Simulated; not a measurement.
# CrBi2F6, a composed functional: a self-consistent calculation at fixed positions

Program: an electronic-structure code (development build), plane waves with its own PAW datasets. The cell is a known structure type with other elements put in, then strained and with its atoms displaced. It was generated, and needn't be a real material.

## Input

Lengths are in Å, energies in eV and positions fractional. Keys for the starting density, mixing and convergence are left out.

```yaml
crystal:
  lattice:
    - [0.033354, 4.091505, 4.095191]
    - [4.074001, 0.049373, 4.079172]
    - [4.055912, 4.057398, 0.067461]
  atoms:
    - { symbol: Cr, position: [0.997504, 0.004502, 0.999568] }
    - { symbol: Bi, position: [0.262087, 0.247547, 0.240764] }
    - { symbol: Bi, position: [0.753191, 0.75805, 0.745367] }
    - { symbol: F, position: [0.804178, 0.205949, 0.198108] }
    - { symbol: F, position: [0.212679, 0.785595, 0.205717] }
    - { symbol: F, position: [0.201829, 0.797359, 0.801847] }
    - { symbol: F, position: [0.794105, 0.206821, 0.794669] }
    - { symbol: F, position: [0.203883, 0.203158, 0.793938] }
    - { symbol: F, position: [0.795557, 0.797654, 0.203365] }
kpoints:
  mp_grid: { grid: [4, 4, 4], shift: [0.5, 0.5, 0.0] }
magnetization:
  spin_polarized: false
scf:
  occupations: { method: fermi_dirac }
  lower_state_search: "off"
hamiltonian:
  pseudopotentials: { kind: paw }
  xc: { exchange: { slater: 0.27, b88: 0.73 }, correlation: pbe }
basis:
  ecutwfc: 420
```

## Result

- Free energy: -32810.4062 eV per cell, -3645.6007 eV per atom (its zero depends on the PAW datasets)
- Energy extrapolated to zero smearing: -32810.3049 eV per cell
- Valence electrons: 86
- k-points at the start of the run: 32
- Spin: not polarised

Electrons near each atom are the smooth valence density's integral over a sphere (radii in Å: Cr 1.40, Bi 1.40, F 0.96). The spheres may overlap, only waves up to 11 Å⁻¹ are summed, and the values aren't ionic charges.

| Atom | Electrons |
|---|---|
| Cr 1 | 19.34 |
| Bi 2 | 12.55 |
| Bi 3 | 12.55 |
| F 4 | 6.84 |
| F 5 | 6.77 |
| F 6 | 6.83 |
| F 7 | 6.81 |
| F 8 | 6.82 |
| F 9 | 6.81 |

Long-wave Fourier components of the smooth valence density, as its integral over the cell times exp(-iG·r), in electrons:

| h k l | d, Å | Re | Im |
|---|---|---|---|
| 1 1 1 | 4.735 | 22.0 | -0.18 |
| 1 0 0 | 4.683 | 21.6 | 0.05 |
| 0 1 0 | 4.659 | 22.4 | -0.29 |
| 0 0 1 | 4.631 | 22.7 | 0.07 |
| 1 1 0 | 4.053 | 4.88 | 0.87 |
| 1 0 1 | 4.049 | 4.54 | 0.42 |
| 0 1 1 | 4.048 | 5.08 | -0.34 |
| 2 1 1 | 2.894 | 16.7 | -1.41 |
| 1 2 1 | 2.882 | 16.9 | -0.36 |
| 1 1 2 | 2.868 | 16.9 | 0.68 |
| 1 -1 0 | 2.858 | 16.4 | 0.47 |
| 1 0 -1 | 2.846 | 16.9 | -1.23 |
| 0 1 -1 | 2.835 | 16.2 | -1.42 |
| 2 2 1 | 2.467 | 6.19 | -0.40 |

This state isn't known to be the ground state.
